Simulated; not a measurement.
# OCo, PBE: a self-consistent calculation at fixed positions

Program: an electronic-structure code (development build), plane waves with its own PAW datasets. The system is an isolated atom, molecule or cluster in a periodic box.

## Input

Lengths are in Å, energies in eV and positions fractional. Keys for the starting density, mixing and convergence are left out.

```yaml
crystal:
  lattice:
    - [8.696554, 0.0, 0.0]
    - [0.0, 7.521726, 0.0]
    - [0.0, 0.0, 9.73191]
  atoms:
    - { symbol: O, position: [0.147211, 0.548072, 0.140102] }
    - { symbol: Co, position: [0.222799, 0.391163, 0.014255] }
kpoints:
  mp_grid: { grid: [1, 1, 1], shift: [0.0, 0.0, 0.0] }
magnetization:
  spin_polarized: false
scf:
  occupations: { method: fermi_dirac }
  lower_state_search: "off"
hamiltonian:
  pseudopotentials: { kind: paw }
  xc: pbe
basis:
  ecutwfc: 420
```

## Result

- Free energy: -5686.4731 eV per cell, -2843.2365 eV per atom (its zero depends on the PAW datasets)
- Energy extrapolated to zero smearing: -5686.2262 eV per cell
- Valence electrons: 23
- k-points at the start of the run: 1
- Spin: not polarised

Electrons near each atom are the smooth valence density's integral over a sphere (radii in Å: O 0.95, Co 1.39). The spheres may overlap, only waves up to 11 Å⁻¹ are summed, and the values aren't ionic charges.

| Atom | Electrons |
|---|---|
| O 1 | 5.33 |
| Co 2 | 16.19 |

Long-wave Fourier components of the smooth valence density, as its integral over the cell times exp(-iG·r), in electrons:

| h k l | d, Å | Re | Im |
|---|---|---|---|
| 0 0 1 | 9.732 | 19.9 | -6.26 |
| 1 0 0 | 8.697 | 6.42 | -20.5 |
| 0 1 0 | 7.522 | -18.0 | -8.08 |
| 1 0 1 | 6.485 | -0.13 | -21.1 |
| 1 0 -1 | 6.485 | 9.96 | -15.2 |
| 0 1 1 | 5.951 | -15.0 | -3.12 |
| 0 1 -1 | 5.951 | -15.7 | -13.8 |
| 1 1 0 | 5.689 | -13.3 | 15.3 |
| 1 -1 0 | 5.689 | 2.70 | 16.6 |
| 1 1 1 | 4.911 | -7.32 | 15.4 |
| 1 1 -1 | 4.911 | -17.1 | 10.5 |
| 1 -1 1 | 4.911 | 7.90 | 17.6 |
| 1 -1 -1 | 4.911 | 0.60 | 12.3 |
| 0 0 2 | 4.866 | 13.5 | -8.14 |

This state isn't known to be the ground state.
